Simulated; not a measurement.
# Ir4Lu4Si4, a composed functional +U: a self-consistent calculation at fixed positions

Program: an electronic-structure code (development build), plane waves with its own PAW datasets. The cell is strained, with displaced atoms. It was generated, and needn't be a real material.

## Input

Lengths are in Å, energies in eV and positions fractional. Keys for the starting density, mixing and convergence are left out.

```yaml
crystal:
  lattice:
    - [6.76227, 0.073852, -0.022814]
    - [0.045924, 3.972018, -0.166195]
    - [-0.025515, -0.298902, 7.4565]
  atoms:
    - { symbol: Ir, position: [0.343123, 0.258197, 0.437402] }
    - { symbol: Ir, position: [0.156037, 0.740682, 0.938981] }
    - { symbol: Ir, position: [0.85413, 0.252378, 0.061808] }
    - { symbol: Ir, position: [0.659403, 0.757176, 0.566287] }
    - { symbol: Lu, position: [0.992446, 0.257198, 0.680711] }
    - { symbol: Lu, position: [0.515457, 0.764347, 0.192229] }
    - { symbol: Lu, position: [0.495044, 0.260313, 0.817605] }
    - { symbol: Lu, position: [0.012593, 0.754657, 0.306477] }
    - { symbol: Si, position: [0.20614, 0.254005, 0.107397] }
    - { symbol: Si, position: [0.296778, 0.74625, 0.616602] }
    - { symbol: Si, position: [0.714477, 0.244928, 0.378391] }
    - { symbol: Si, position: [0.789351, 0.751927, 0.885687] }
kpoints:
  mp_grid: { grid: [3, 5, 3], shift: [0.0, 0.5, 0.0] }
magnetization:
  spin_polarized: false
scf:
  occupations: { method: fermi_dirac }
  lower_state_search: "off"
hamiltonian:
  pseudopotentials: { kind: paw }
  xc: { exchange: r2scan, correlation: pbe }
  hubbard:
    projectors: all-electron-ortho-atomic
    sites: [{ species: Lu, l: f, u_eff: 6.75 }]
basis:
  ecutwfc: 500
```

## Result

- Free energy: -109321.7132 eV per cell, -9110.1428 eV per atom (its zero depends on the PAW datasets)
- Energy extrapolated to zero smearing: -109321.6435 eV per cell
- Valence electrons: 184
- k-points at the start of the run: 23
- Spin: not polarised

Electrons near each atom are the smooth valence density's integral over a sphere (radii in Å: Ir 1.40, Lu 1.40, Si 1.40). The spheres may overlap, only waves up to 11 Å⁻¹ are summed, and the values aren't ionic charges.

| Atom | Electrons |
|---|---|
| Ir 1 | 16.25 |
| Ir 2 | 16.31 |
| Ir 3 | 16.33 |
| Ir 4 | 16.24 |
| Lu 5 | 23.03 |
| Lu 6 | 23.05 |
| Lu 7 | 23.05 |
| Lu 8 | 23.07 |
| Si 9 | 4.05 |
| Si 10 | 3.96 |
| Si 11 | 3.89 |
| Si 12 | 3.96 |

Eigenvalues of the Hubbard occupation matrices (for one spin):

- Lu 5 4f: 1.00 1.00 1.00 1.00 1.00 1.00 1.00
- Lu 6 4f: 1.00 1.00 1.00 1.00 1.00 1.00 1.00
- Lu 7 4f: 1.00 1.00 1.00 1.00 1.00 1.00 1.00
- Lu 8 4f: 1.00 1.00 1.00 1.00 1.00 1.00 1.00

Long-wave Fourier components of the smooth valence density, as its integral over the cell times exp(-iG·r), in electrons:

| h k l | d, Å | Re | Im |
|---|---|---|---|
| 0 0 1 | 7.437 | 0.40 | -0.97 |
| 1 0 0 | 6.761 | 1.17 | 0.43 |
| 1 0 -1 | 5.016 | -1.31 | 0.83 |
| 1 0 1 | 4.989 | -2.24 | -0.67 |
| 0 1 0 | 3.962 | -0.84 | -0.05 |
| 0 0 2 | 3.719 | -19.7 | -0.93 |
| 0 1 -1 | 3.621 | -47.9 | 4.17 |
| 1 1 0 | 3.451 | -1.81 | 1.10 |
| 1 -1 0 | 3.385 | -0.57 | 2.11 |
| 0 1 1 | 3.384 | 46.1 | -3.33 |
| 2 0 0 | 3.380 | 51.3 | -2.86 |
| 1 0 -2 | 3.266 | -22.3 | 2.78 |
| 1 0 2 | 3.251 | 24.3 | -5.20 |
| 1 1 -1 | 3.223 | 26.8 | 0.01 |

This state isn't known to be the ground state.
